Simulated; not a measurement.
# Ho2Sn6, PBE: a self-consistent calculation at fixed positions

Program: an electronic-structure code (development build), plane waves with its own PAW datasets. The cell is strained, with displaced atoms. It was generated, and needn't be a real material.

## Input

Lengths are in Å, energies in eV and positions fractional. Keys for the starting density, mixing and convergence are left out.

```yaml
crystal:
  lattice:
    - [9.334592, 0.073707, -0.067001]
    - [0.036853, 4.652435, -0.038659]
    - [-0.0335, -0.038659, 4.614373]
  atoms:
    - { symbol: Ho, position: [0.012061, 0.007779, 0.994455] }
    - { symbol: Ho, position: [0.493842, 0.009006, 0.017471] }
    - { symbol: Sn, position: [0.001752, 0.517618, 0.481278] }
    - { symbol: Sn, position: [0.474088, 0.519677, 0.489924] }
    - { symbol: Sn, position: [0.229585, 0.963521, 0.503582] }
    - { symbol: Sn, position: [0.754544, 0.988214, 0.466105] }
    - { symbol: Sn, position: [0.25447, 0.483575, 0.995842] }
    - { symbol: Sn, position: [0.752493, 0.517941, 0.029356] }
kpoints:
  mp_grid: { grid: [2, 4, 4], shift: [0.5, 0.0, 0.0] }
magnetization:
  spin_polarized: false
scf:
  occupations: { method: fermi_dirac }
  lower_state_search: "off"
hamiltonian:
  pseudopotentials: { kind: paw }
  xc: pbe
basis:
  ecutwfc: 420
```

## Result

- Free energy: -58782.8413 eV per cell, -7347.8552 eV per atom (its zero depends on the PAW datasets)
- Energy extrapolated to zero smearing: -58782.1929 eV per cell
- Valence electrons: 126
- k-points at the start of the run: 16
- Spin: not polarised

Electrons near each atom are the smooth valence density's integral over a sphere (radii in Å: Ho 1.40, Sn 1.40). The spheres may overlap, only waves up to 11 Å⁻¹ are summed, and the values aren't ionic charges.

| Atom | Electrons |
|---|---|
| Ho 1 | 19.03 |
| Ho 2 | 18.99 |
| Sn 3 | 12.28 |
| Sn 4 | 12.26 |
| Sn 5 | 12.31 |
| Sn 6 | 12.24 |
| Sn 7 | 12.29 |
| Sn 8 | 12.23 |

Long-wave Fourier components of the smooth valence density, as its integral over the cell times exp(-iG·r), in electrons:

| h k l | d, Å | Re | Im |
|---|---|---|---|
| 1 0 0 | 9.333 | 2.01 | -4.42 |
| 2 0 0 | 4.667 | 12.0 | 0.76 |
| 0 1 0 | 4.652 | 12.3 | 4.09 |
| 0 0 1 | 4.614 | 12.4 | -6.97 |
| 1 1 0 | 4.189 | 0.99 | 0.58 |
| 1 0 -1 | 4.159 | -6.11 | -1.88 |
| 1 -1 0 | 4.137 | 2.07 | -0.19 |
| 1 0 1 | 4.113 | 2.64 | 1.59 |
| 2 1 0 | 3.321 | 12.1 | -8.33 |
| 2 0 -1 | 3.304 | 10.5 | -1.57 |
| 0 1 -1 | 3.303 | 11.1 | -6.32 |
| 2 -1 0 | 3.269 | 11.7 | -3.93 |
| 2 0 1 | 3.258 | 11.5 | -0.81 |
| 0 1 1 | 3.249 | 11.9 | -5.88 |

This state isn't known to be the ground state.
